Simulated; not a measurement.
# Pt3Lu3Sn3, r2SCAN0: a self-consistent calculation at fixed positions

Program: an electronic-structure code (development build), plane waves with its own PAW datasets. The cell is a known structure type with other elements put in, at an estimated volume. It was generated, and needn't be a real material.

## Input

Lengths are in Å, energies in eV and positions fractional. Keys for the starting density, mixing and convergence are left out.

```yaml
crystal:
  lattice:
    - [7.388518, 0.0, 0.0]
    - [-3.694259, 6.398648, 0.0]
    - [0.0, 0.0, 3.950237]
  atoms:
    - { symbol: Pt, position: [0.3333, 0.6667, 0.0] }
    - { symbol: Pt, position: [0.6667, 0.3333, 0.0] }
    - { symbol: Lu, position: [0.605, 0.0, 0.5] }
    - { symbol: Lu, position: [0.395, 0.395, 0.5] }
    - { symbol: Lu, position: [0.0, 0.605, 0.5] }
    - { symbol: Pt, position: [0.0, 0.0, 0.5] }
    - { symbol: Sn, position: [0.265, 0.0, 0.0] }
    - { symbol: Sn, position: [0.735, 0.735, 0.0] }
    - { symbol: Sn, position: [0.0, 0.265, 0.0] }
kpoints:
  mp_grid: { grid: [2, 2, 3], shift: [0, 0, 0] }
magnetization:
  spin_polarized: false
scf:
  occupations: { method: fermi_dirac }
hamiltonian:
  pseudopotentials: { kind: paw }
  xc: r2scan0
basis:
  ecutwfc: 500
```

## Result

The hybrid ran on the mesh above. Its free energy and density were then corrected to a 3×3×5 mesh, by adding the change that an r2SCAN run showed between the two meshes.

- Free energy: -99943.6441 eV per cell, -11104.8493 eV per atom (its zero depends on the PAW datasets)
- Valence electrons: 171
- k-points at the start of the run: 6
- Spin: not polarised

Electrons near each atom are the smooth valence density's integral over a sphere (radii in Å: Pt 1.40, Lu 1.40, Sn 1.40). The spheres may overlap, only waves up to 11 Å⁻¹ are summed, and the values aren't ionic charges.

| Atom | Electrons |
|---|---|
| Pt 1 | 17.17 |
| Pt 2 | 17.17 |
| Lu 3 | 22.81 |
| Lu 4 | 22.81 |
| Lu 5 | 22.81 |
| Pt 6 | 17.24 |
| Sn 7 | 12.44 |
| Sn 8 | 12.44 |
| Sn 9 | 12.44 |

Long-wave Fourier components of the smooth valence density, as its integral over the cell times exp(-iG·r), in electrons:

| h k l | d, Å | Re | Im |
|---|---|---|---|
| 0 1 0 | 6.399 | -3.23 | 0.00 |
| 1 0 0 | 6.399 | -3.23 | 0.00 |
| 1 -1 0 | 6.399 | -3.24 | 0.00 |
| 0 0 1 | 3.950 | -15.5 | 0.00 |
| 1 1 0 | 3.694 | 2.07 | 21.1 |
| 1 -2 0 | 3.694 | 2.07 | 21.1 |
| 2 -1 0 | 3.694 | 2.07 | -21.1 |
| 0 1 1 | 3.361 | -6.27 | 0.00 |
| 0 1 -1 | 3.361 | -6.27 | 0.00 |
| 1 0 1 | 3.361 | -6.27 | 0.00 |
| 1 0 -1 | 3.361 | -6.27 | 0.00 |
| 1 -1 1 | 3.361 | -6.28 | 0.00 |
| 1 -1 -1 | 3.361 | -6.28 | 0.00 |
| 0 2 0 | 3.199 | 18.2 | 0.00 |

This state isn't known to be the ground state.
